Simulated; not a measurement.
# Zn2V4O8, PBE +U: a self-consistent calculation at fixed positions

Program: an electronic-structure code (development build), plane waves with its own PAW datasets. The cell is strained, with displaced atoms. It was generated, and needn't be a real material.

## Input

Lengths are in Å, energies in eV and positions fractional. Keys for the starting density, mixing and convergence are left out.

```yaml
crystal:
  lattice:
    - [0.080118, 4.224697, 4.36515]
    - [4.098761, 0.00058, 4.444688]
    - [4.109909, 4.315383, -0.010568]
  atoms:
    - { symbol: Zn, position: [0.99921, 0.011673, 0.011036] }
    - { symbol: Zn, position: [0.259116, 0.215162, 0.246781] }
    - { symbol: V, position: [0.614962, 0.604334, 0.639088], spin: 2.0 }
    - { symbol: V, position: [0.127717, 0.632784, 0.62817], spin: 2.0 }
    - { symbol: V, position: [0.635173, 0.619482, 0.137906], spin: 2.0 }
    - { symbol: V, position: [0.607654, 0.148577, 0.612343], spin: 2.0 }
    - { symbol: O, position: [0.388365, 0.410473, 0.368749] }
    - { symbol: O, position: [0.391483, 0.866194, 0.886633] }
    - { symbol: O, position: [0.391961, 0.403093, 0.818973] }
    - { symbol: O, position: [0.86648, 0.441642, 0.839693] }
    - { symbol: O, position: [0.837725, 0.388738, 0.381889] }
    - { symbol: O, position: [0.897384, 0.852732, 0.877129] }
    - { symbol: O, position: [0.374424, 0.839036, 0.393473] }
    - { symbol: O, position: [0.871101, 0.868413, 0.396151] }
kpoints:
  mp_grid: { grid: [4, 4, 4], shift: [0.5, 0.0, 0.0] }
magnetization:
  spin_polarized: true
scf:
  occupations: { method: fermi_dirac }
hamiltonian:
  pseudopotentials: { kind: paw }
  xc: pbe
  hubbard: { projectors: atomic, sites: [{ species: V, l: d, u_eff: 2.82 }] }
basis:
  ecutwfc: 420
```

## Result

- Free energy: -22824.5152 eV per cell, -1630.3225 eV per atom (its zero depends on the PAW datasets)
- Energy extrapolated to zero smearing: -22824.5127 eV per cell
- Valence electrons: 124
- k-points at the start of the run: 32
- Spin: collinear
- Total spin moment of the cell: about 0.0 μB

Electrons near each atom are the smooth valence density's integral over a sphere (radii in Å: Zn 1.40, V 1.40, O 0.95). The spheres may overlap, only waves up to 11 Å⁻¹ are summed, and the values aren't ionic charges. The spin moments are the program's own, from other spheres that don't overlap.

| Atom | Electrons | Spin moment, μB |
|---|---|---|
| Zn 1 | 11.90 | 0.00 |
| Zn 2 | 11.48 | 0.00 |
| V 3 | 12.89 | 1.41 |
| V 4 | 13.12 | -1.36 |
| V 5 | 12.93 | 1.45 |
| V 6 | 12.68 | -1.49 |
| O 7 | 5.75 | 0.03 |
| O 8 | 5.72 | -0.02 |
| O 9 | 5.85 | 0.00 |
| O 10 | 5.78 | 0.00 |
| O 11 | 5.80 | -0.02 |
| O 12 | 5.72 | 0.02 |
| O 13 | 5.81 | 0.01 |
| O 14 | 5.72 | 0.00 |

Long-wave Fourier components of the smooth valence density, as the integral over the cell of the density times exp(-iG·r), in electrons:

| h k l | d, Å | Re | Im |
|---|---|---|---|
| 0 0 1 | 4.939 | -8.09 | 6.27 |
| 1 1 1 | 4.928 | -12.1 | -7.69 |
| 0 1 0 | 4.918 | -9.41 | 8.04 |
| 1 0 0 | 4.801 | -8.00 | 5.53 |
| 1 1 0 | 4.409 | 5.46 | -1.95 |
| 1 0 1 | 4.268 | 4.47 | -0.15 |
| 0 1 1 | 4.063 | 2.12 | -3.48 |
| 0 1 -1 | 3.099 | 18.6 | 6.84 |
| 2 1 1 | 3.035 | 17.4 | 0.73 |
| 1 2 1 | 3.013 | 17.6 | 0.37 |
| 1 1 2 | 2.976 | 17.0 | 1.45 |
| 1 0 -1 | 2.963 | 17.1 | 0.14 |
| 1 -1 0 | 2.911 | 17.1 | -7.41 |
| 1 2 0 | 2.652 | 13.4 | 17.6 |

This state isn't known to be the ground state.
